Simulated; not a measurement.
# KC4H12, a composed functional: a self-consistent calculation at fixed positions

Program: an electronic-structure code (development build), plane waves with its own PAW datasets. The system is an isolated atom, molecule or cluster in a periodic box.

## Input

Lengths are in Å, energies in eV and positions fractional. Keys for the starting density, mixing and convergence are left out.

```yaml
crystal:
  lattice:
    - [12.816439, 0.0, 0.0]
    - [0.0, 12.816439, 0.0]
    - [0.0, 0.0, 12.816439]
  atoms:
    - { symbol: K, position: [0.5, 0.5, 0.5] }
    - { symbol: C, position: [0.628408948, 0.628408948, 0.628408948] }
    - { symbol: H, position: [0.61183728, 0.61183728, 0.710163186] }
    - { symbol: H, position: [0.710163186, 0.61183728, 0.61183728] }
    - { symbol: H, position: [0.61183728, 0.710163186, 0.61183728] }
    - { symbol: C, position: [0.628408948, 0.371591052, 0.371591052] }
    - { symbol: H, position: [0.677387884, 0.322612116, 0.420938022] }
    - { symbol: H, position: [0.579061978, 0.322612116, 0.322612116] }
    - { symbol: H, position: [0.677387884, 0.420938022, 0.322612116] }
    - { symbol: C, position: [0.371591052, 0.628408948, 0.371591052] }
    - { symbol: H, position: [0.322612116, 0.677387884, 0.420938022] }
    - { symbol: H, position: [0.420938022, 0.677387884, 0.322612116] }
    - { symbol: H, position: [0.322612116, 0.579061978, 0.322612116] }
    - { symbol: C, position: [0.371591052, 0.371591052, 0.628408948] }
    - { symbol: H, position: [0.38816272, 0.38816272, 0.710163186] }
    - { symbol: H, position: [0.289836814, 0.38816272, 0.61183728] }
    - { symbol: H, position: [0.38816272, 0.289836814, 0.61183728] }
kpoints:
  mp_grid: { grid: [1, 1, 1], shift: [0.0, 0.0, 0.0] }
magnetization:
  spin_polarized: false
scf:
  occupations: { method: fermi_dirac }
  lower_state_search: "off"
hamiltonian:
  pseudopotentials: { kind: paw }
  xc: { exchange: { b88: 0.81, slater: 0.19 }, correlation: pbe }
total_charge: -1
basis:
  ecutwfc: 420
```

## Result

- Free energy: -2713.2698 eV per cell, -159.6041 eV per atom (its zero depends on the PAW datasets)
- Energy extrapolated to zero smearing: -2713.0752 eV per cell
- Valence electrons: 38
- k-points at the start of the run: 1
- Spin: not polarised

Electrons near each atom are the smooth valence density's integral over a sphere (radii in Å: K 1.40, C 1.06, H 0.66). The spheres may overlap, only waves up to 11 Å⁻¹ are summed, and the values aren't ionic charges.

| Atom | Electrons |
|---|---|
| K 1 | 7.87 |
| C 2 | 4.27 |
| H 3 | 0.87 |
| H 4 | 0.87 |
| H 5 | 0.87 |
| C 6 | 4.26 |
| H 7 | 0.87 |
| H 8 | 0.87 |
| H 9 | 0.87 |
| C 10 | 4.26 |
| H 11 | 0.87 |
| H 12 | 0.87 |
| H 13 | 0.87 |
| C 14 | 4.27 |
| H 15 | 0.87 |
| H 16 | 0.87 |
| H 17 | 0.87 |

Long-wave Fourier components of the smooth valence density, as its integral over the cell times exp(-iG·r), in electrons:

| h k l | d, Å | Re | Im |
|---|---|---|---|
| 0 0 1 | 12.816 | -26.8 | -0.02 |
| 0 1 0 | 12.816 | -26.8 | 0.00 |
| 1 0 0 | 12.816 | -26.8 | 0.00 |
| 0 1 1 | 9.063 | 19.5 | 0.00 |
| 0 1 -1 | 9.063 | 19.5 | 0.00 |
| 1 0 1 | 9.063 | 19.5 | 0.00 |
| 1 0 -1 | 9.063 | 19.5 | 0.00 |
| 1 1 0 | 9.063 | 19.5 | 0.00 |
| 1 -1 0 | 9.063 | 19.6 | 0.00 |
| 1 1 1 | 7.400 | -14.9 | -10.3 |
| 1 1 -1 | 7.400 | -14.9 | 10.3 |
| 1 -1 1 | 7.400 | -14.8 | 10.4 |
| 1 -1 -1 | 7.400 | -14.8 | -10.4 |
| 0 0 2 | 6.408 | 4.72 | -0.05 |

This state isn't known to be the ground state.
